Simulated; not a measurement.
# Ir2Cd2Ca, PBE: a self-consistent calculation at fixed positions

Program: an electronic-structure code (development build), plane waves with its own PAW datasets. The cell is a known structure type with other elements put in, at an estimated volume. It was generated, and needn't be a real material.

## Input

Lengths are in Å, energies in eV and positions fractional. Keys for the starting density, mixing and convergence are left out.

```yaml
crystal:
  lattice:
    - [4.268283, 0.0, 0.0]
    - [-2.134142, 3.696444, 0.0]
    - [0.0, 0.0, 6.983227]
  atoms:
    - { symbol: Ir, position: [0.3333, 0.6667, 0.2382] }
    - { symbol: Ir, position: [0.6667, 0.3333, 0.7618] }
    - { symbol: Cd, position: [0.3333, 0.6667, 0.6331] }
    - { symbol: Cd, position: [0.6667, 0.3333, 0.3669] }
    - { symbol: Ca, position: [0.0, 0.0, 0.0] }
kpoints:
  mp_grid: { grid: [5, 5, 3], shift: [0.0, 0.0, 0.0] }
magnetization:
  spin_polarized: false
scf:
  occupations: { method: gaussian, width: 0.1775 }
  lower_state_search: "off"
hamiltonian:
  pseudopotentials: { kind: paw }
  xc: pbe
basis:
  ecutwfc: 420
```

## Result

- Free energy: -42194.0655 eV per cell, -8438.8131 eV per atom (its zero depends on the PAW datasets)
- Energy extrapolated to zero smearing: -42194.0532 eV per cell
- Valence electrons: 84
- k-points at the start of the run: 24
- Spin: not polarised

Electrons near each atom are the smooth valence density's integral over a sphere (radii in Å: Ir 1.40, Cd 1.40, Ca 1.40). The spheres may overlap, only waves up to 11 Å⁻¹ are summed, and the values aren't ionic charges.

| Atom | Electrons |
|---|---|
| Ir 1 | 15.95 |
| Ir 2 | 15.95 |
| Cd 3 | 18.96 |
| Cd 4 | 18.96 |
| Ca 5 | 8.56 |

Long-wave Fourier components of the smooth valence density, as its integral over the cell times exp(-iG·r), in electrons:

| h k l | d, Å | Re | Im |
|---|---|---|---|
| 0 0 1 | 6.983 | -13.7 | 0.00 |
| 1 0 0 | 3.696 | -20.5 | 0.00 |
| 0 1 0 | 3.696 | -20.5 | 0.00 |
| 1 -1 0 | 3.696 | -20.5 | 0.00 |
| 0 0 2 | 3.492 | -19.2 | 0.00 |
| 0 1 1 | 3.267 | 15.1 | 0.00 |
| 0 1 -1 | 3.267 | 14.3 | 0.00 |
| 1 0 1 | 3.267 | 14.3 | 0.00 |
| 1 0 -1 | 3.267 | 15.1 | 0.00 |
| 1 -1 1 | 3.267 | 15.1 | 0.00 |
| 1 -1 -1 | 3.267 | 14.3 | 0.00 |
| 0 1 2 | 2.538 | 36.6 | 0.00 |
| 0 1 -2 | 2.538 | -8.20 | 0.00 |
| 1 0 2 | 2.538 | -8.20 | 0.00 |

This state isn't known to be the ground state.
